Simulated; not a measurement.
# O6TiAg, PBE0: a self-consistent calculation at fixed positions

Program: an electronic-structure code (development build), plane waves with its own PAW datasets. The cell is a known structure type with other elements put in, at an estimated volume. It was generated, and needn't be a real material.

## Input

Lengths are in Å, energies in eV and positions fractional. Keys for the starting density, mixing and convergence are left out.

```yaml
crystal:
  lattice:
    - [4.747384, 0.0, 0.0]
    - [-2.263509, 4.174073, 0.0]
    - [-0.115722, -2.757375, 4.432208]
  atoms:
    - { symbol: O, position: [0.5802, 0.4397, 0.7236] }
    - { symbol: O, position: [0.4198, 0.5603, 0.2764] }
    - { symbol: Ti, position: [0.5, 0.0, 0.5] }
    - { symbol: O, position: [0.2685, 0.8775, 0.7277] }
    - { symbol: O, position: [0.7315, 0.1225, 0.2723] }
    - { symbol: O, position: [0.8632, 0.1258, 0.7329] }
    - { symbol: O, position: [0.1368, 0.8742, 0.2671] }
    - { symbol: Ag, position: [0.0, 0.0, 0.0] }
kpoints:
  mp_grid: { grid: [3, 3, 3], shift: [0, 0, 0] }
magnetization:
  spin_polarized: false
scf:
  occupations: { method: fermi_dirac, width: 0.0596 }
hamiltonian:
  pseudopotentials: { kind: paw }
  xc: pbe0
basis:
  ecutwfc: 420
```

## Result

The hybrid ran on the mesh above. Its free energy and density were then corrected to a 5×5×4 mesh, by adding the change that a PBE run showed between the two meshes.

- Free energy: -13475.9425 eV per cell, -1684.4928 eV per atom (its zero depends on the PAW datasets)
- Valence electrons: 67
- k-points at the start of the run: 14
- Spin: not polarised

Electrons near each atom are the smooth valence density's integral over a sphere (radii in Å: O 0.95, Ti 1.40, Ag 1.40). The spheres may overlap, only waves up to 11 Å⁻¹ are summed, and the values aren't ionic charges.

| Atom | Electrons |
|---|---|
| O 1 | 5.58 |
| O 2 | 5.58 |
| Ti 3 | 15.06 |
| O 4 | 5.60 |
| O 5 | 5.60 |
| O 6 | 5.62 |
| O 7 | 5.62 |
| Ag 8 | 18.59 |

Long-wave Fourier components of the smooth valence density, as its integral over the cell times exp(-iG·r), in electrons:

| h k l | d, Å | Re | Im |
|---|---|---|---|
| 0 0 1 | 4.432 | 1.76 | 0.00 |
| 0 1 -1 | 3.976 | 1.74 | 0.00 |
| 1 0 0 | 3.975 | 2.42 | 0.00 |
| 1 -1 0 | 3.912 | 3.57 | 0.00 |
| 0 1 0 | 3.544 | 26.5 | 0.00 |
| 1 0 -1 | 3.544 | 24.8 | 0.00 |
| 1 -1 1 | 3.460 | 25.2 | 0.00 |
| 0 1 -2 | 2.593 | 14.1 | 0.00 |
| 1 0 1 | 2.593 | 16.2 | 0.00 |
| 1 -1 -1 | 2.591 | 14.4 | 0.00 |
| 1 1 -1 | 2.429 | 7.53 | 0.00 |
| 1 -2 1 | 2.373 | 5.92 | 0.00 |
| 2 -1 0 | 2.373 | 5.01 | 0.00 |
| 0 1 1 | 2.249 | 6.53 | 0.00 |

This state isn't known to be the ground state.
